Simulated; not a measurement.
# Ir6Mo, r2SCAN: a self-consistent calculation at fixed positions

Program: an electronic-structure code (development build), plane waves with its own PAW datasets. The cell is a crystal's, with a point defect. It was generated, and needn't be a real material.

## Input

Lengths are in Å, energies in eV and positions fractional. Keys for the starting density, mixing and convergence are left out.

```yaml
crystal:
  lattice:
    - [2.645378, 4.571989, 0.036911]
    - [-2.791023, 4.656077, -0.03088]
    - [0.054176, 0.002783, 4.404754]
  atoms:
    - { symbol: Ir, position: [0.835639, 0.826064, 0.25866] }
    - { symbol: Ir, position: [0.177431, 0.651178, 0.753783] }
    - { symbol: Ir, position: [0.351944, 0.828895, 0.256557] }
    - { symbol: Ir, position: [0.161652, 0.164078, 0.751175] }
    - { symbol: Ir, position: [0.83497, 0.325043, 0.245594] }
    - { symbol: Ir, position: [0.660839, 0.170843, 0.745851] }
    - { symbol: Mo, position: [0.657051, 0.673759, 0.751922] }
kpoints:
  mp_grid: { grid: [4, 4, 4], shift: [0.0, 0.0, 0.0] }
magnetization:
  spin_polarized: false
scf:
  occupations: { method: tetrahedron }
  lower_state_search: "off"
hamiltonian:
  pseudopotentials: { kind: paw }
  xc: r2scan
basis:
  ecutwfc: 500
```

## Result

- Free energy: -76658.8584 eV per cell, -10951.2655 eV per atom (its zero depends on the PAW datasets)
- Valence electrons: 116
- k-points at the start of the run: 36
- Spin: not polarised

Electrons near each atom are the smooth valence density's integral over a sphere (radii in Å: Ir 1.40, Mo 1.40). The spheres may overlap, only waves up to 11 Å⁻¹ are summed, and the values aren't ionic charges.

| Atom | Electrons |
|---|---|
| Ir 1 | 16.18 |
| Ir 2 | 16.15 |
| Ir 3 | 16.22 |
| Ir 4 | 16.19 |
| Ir 5 | 16.14 |
| Ir 6 | 16.18 |
| Mo 7 | 13.03 |

Long-wave Fourier components of the smooth valence density, as its integral over the cell times exp(-iG·r), in electrons:

| h k l | d, Å | Re | Im |
|---|---|---|---|
| 0 1 0 | 4.747 | 7.03 | 8.87 |
| 1 0 0 | 4.619 | 5.57 | 9.04 |
| 1 1 0 | 4.612 | 7.29 | -9.75 |
| 0 0 1 | 4.404 | -0.70 | 10.3 |
| 0 1 -1 | 3.262 | -12.7 | 3.82 |
| 1 0 1 | 3.223 | 12.7 | -4.68 |
| 0 1 1 | 3.196 | 10.7 | -5.12 |
| 1 1 1 | 3.188 | -11.2 | -3.59 |
| 1 1 -1 | 3.182 | 11.5 | 2.55 |
| 1 0 -1 | 3.153 | -11.8 | 3.90 |
| 1 -1 0 | 2.717 | -10.8 | 3.12 |
| 1 2 0 | 2.713 | -10.8 | -4.12 |
| 2 1 0 | 2.641 | -10.4 | 1.00 |
| 0 2 0 | 2.373 | -26.2 | -6.13 |

This state isn't known to be the ground state.
